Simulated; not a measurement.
# Ir2Se6, r2SCAN with spin-orbit coupling: a self-consistent calculation at fixed positions

Program: an electronic-structure code (development build), plane waves with its own PAW datasets. The cell is a known structure type with other elements put in, then strained and with its atoms displaced. It was generated, and needn't be a real material.

## Input

Lengths are in Å, energies in eV and positions fractional. Keys for the starting density, mixing and convergence are left out.

```yaml
crystal:
  lattice:
    - [0.005667, -3.650067, 5.026867]
    - [2.536985, -1.689918, -4.719201]
    - [4.079069, 1.932695, 4.891463]
  atoms:
    - { symbol: Ir, position: [0.028534, 0.038979, 0.011769], spin: 1, spin_axis: [0.61285, 0.29037, 0.73491] }
    - { symbol: Ir, position: [0.465096, 0.455298, 0.468048], spin: 1, spin_axis: [0.61285, 0.29037, 0.73491] }
    - { symbol: Se, position: [0.405841, 0.923115, 0.768812] }
    - { symbol: Se, position: [0.076836, 0.250899, 0.74486] }
    - { symbol: Se, position: [0.766314, 0.550996, 0.707312] }
    - { symbol: Se, position: [0.627762, 0.083841, 0.243873] }
    - { symbol: Se, position: [0.919358, 0.745839, 0.268866] }
    - { symbol: Se, position: [0.264229, 0.459068, 0.301269] }
kpoints:
  mp_grid: { grid: [4, 4, 3], shift: [0.0, 0.5, 0.0] }
magnetization:
  noncollinear: true
  spin_orbit: true
scf:
  occupations: { method: fermi_dirac }
hamiltonian:
  pseudopotentials: { kind: paw_fr }
  xc: r2scan
basis:
  ecutwfc: 500
```

## Result

- Free energy: -56694.8433 eV per cell, -7086.8554 eV per atom (its zero depends on the PAW datasets)
- Energy extrapolated to zero smearing: -56694.7594 eV per cell
- Valence electrons: 130
- k-points at the start of the run: 48
- Spin: spinor wavefunctions, with every site's spin moment under 0.01 μB

Electrons near each atom are the smooth valence density's integral over a sphere (radii in Å: Ir 1.40, Se 1.40). The spheres may overlap, only waves up to 11 Å⁻¹ are summed, and the values aren't ionic charges.

| Atom | Electrons |
|---|---|
| Ir 1 | 16.08 |
| Ir 2 | 16.59 |
| Se 3 | 14.93 |
| Se 4 | 15.07 |
| Se 5 | 14.80 |
| Se 6 | 15.09 |
| Se 7 | 14.94 |
| Se 8 | 15.66 |

Long-wave Fourier components of the smooth valence density, as its integral over the cell times exp(-iG·r), in electrons:

| h k l | d, Å | Re | Im |
|---|---|---|---|
| 0 0 1 | 5.795 | -7.86 | -3.70 |
| 1 0 0 | 5.174 | 3.56 | -2.98 |
| 1 -1 1 | 4.858 | 0.86 | -3.41 |
| 0 1 0 | 4.671 | -2.44 | -6.61 |
| 1 0 1 | 4.506 | 25.4 | 2.57 |
| 1 -1 0 | 4.439 | 19.7 | 1.69 |
| 0 1 -1 | 4.250 | 27.9 | -2.32 |
| 1 0 -1 | 3.430 | 15.5 | -2.08 |
| 1 -1 2 | 3.269 | 18.6 | 1.82 |
| 0 1 1 | 3.230 | 32.8 | 1.38 |
| 2 -1 1 | 3.099 | -21.4 | 8.00 |
| 1 1 0 | 2.941 | -6.96 | 2.21 |
| 1 -1 -1 | 2.903 | -8.64 | 5.70 |
| 0 0 2 | 2.898 | -40.9 | 6.82 |

This state isn't known to be the ground state.
